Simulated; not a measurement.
# Mg2B8Mo6, r2SCAN: a self-consistent calculation at fixed positions

Program: an electronic-structure code (development build), plane waves with its own PAW datasets. The cell is a known structure type with other elements put in, then strained and with its atoms displaced. It was generated, and needn't be a real material.

## Input

Lengths are in Å, energies in eV and positions fractional. Keys for the starting density, mixing and convergence are left out.

```yaml
crystal:
  lattice:
    - [3.014733, 0.094777, -0.057977]
    - [1.314432, -6.112089, 0.202383]
    - [0.194226, 0.380762, -10.071909]
  atoms:
    - { symbol: Mg, position: [0.525321, 0.000467, 0.999112] }
    - { symbol: Mg, position: [0.51974, 0.979395, 0.507741] }
    - { symbol: B, position: [0.153513, 0.697403, 0.884583] }
    - { symbol: B, position: [0.879665, 0.302842, 0.39095] }
    - { symbol: B, position: [0.800555, 0.343657, 0.094223] }
    - { symbol: B, position: [0.176248, 0.663614, 0.60437] }
    - { symbol: B, position: [0.308663, 0.273216, 0.739383] }
    - { symbol: B, position: [0.632383, 0.732717, 0.260907] }
    - { symbol: Mo, position: [0.954156, 0.997614, 0.75993] }
    - { symbol: Mo, position: [0.018251, 0.983926, 0.242084] }
    - { symbol: B, position: [0.64276, 0.68605, 0.729165] }
    - { symbol: B, position: [0.285705, 0.319191, 0.240234] }
    - { symbol: Mo, position: [0.235867, 0.63119, 0.396441] }
    - { symbol: Mo, position: [0.810692, 0.377276, 0.86033] }
    - { symbol: Mo, position: [0.829927, 0.401952, 0.589389] }
    - { symbol: Mo, position: [0.208563, 0.601846, 0.115725] }
kpoints:
  mp_grid: { grid: [6, 3, 2], shift: [0.0, 0.5, 0.5] }
magnetization:
  spin_polarized: false
scf:
  occupations: { method: fermi_dirac }
  lower_state_search: "off"
hamiltonian:
  pseudopotentials: { kind: paw }
  xc: r2scan
basis:
  ecutwfc: 500
```

## Result

- Free energy: -34905.7407 eV per cell, -2181.6088 eV per atom (its zero depends on the PAW datasets)
- Energy extrapolated to zero smearing: -34905.6138 eV per cell
- Valence electrons: 128
- k-points at the start of the run: 18
- Spin: not polarised

Electrons near each atom are the smooth valence density's integral over a sphere (radii in Å: Mg 1.40, B 1.15, Mo 1.40). The spheres may overlap, only waves up to 11 Å⁻¹ are summed, and the values aren't ionic charges.

| Atom | Electrons |
|---|---|
| Mg 1 | 9.16 |
| Mg 2 | 9.14 |
| B 3 | 2.67 |
| B 4 | 2.89 |
| B 5 | 2.86 |
| B 6 | 3.21 |
| B 7 | 3.54 |
| B 8 | 3.49 |
| Mo 9 | 12.98 |
| Mo 10 | 12.92 |
| B 11 | 3.00 |
| B 12 | 2.83 |
| Mo 13 | 13.18 |
| Mo 14 | 13.26 |
| Mo 15 | 13.26 |
| Mo 16 | 13.14 |

Long-wave Fourier components of the smooth valence density, as its integral over the cell times exp(-iG·r), in electrons:

| h k l | d, Å | Re | Im |
|---|---|---|---|
| 0 0 1 | 10.046 | -2.46 | 1.14 |
| 0 1 0 | 6.138 | -1.39 | 3.31 |
| 0 1 -1 | 5.418 | -12.1 | -2.45 |
| 0 1 1 | 5.074 | 18.5 | -2.38 |
| 0 0 2 | 5.023 | -4.82 | -0.61 |
| 0 1 -2 | 4.035 | -7.87 | -1.44 |
| 0 1 2 | 3.754 | -6.19 | 3.18 |
| 0 0 3 | 3.349 | -10.0 | -1.17 |
| 0 2 0 | 3.069 | 26.1 | 3.85 |
| 0 1 -3 | 3.035 | -7.25 | 0.51 |
| 0 2 -1 | 2.997 | 15.9 | -2.19 |
| 1 0 0 | 2.964 | 10.4 | 1.37 |
| 1 0 1 | 2.884 | -18.0 | 1.75 |
| 1 1 0 | 2.882 | 11.1 | 0.59 |

This state isn't known to be the ground state.
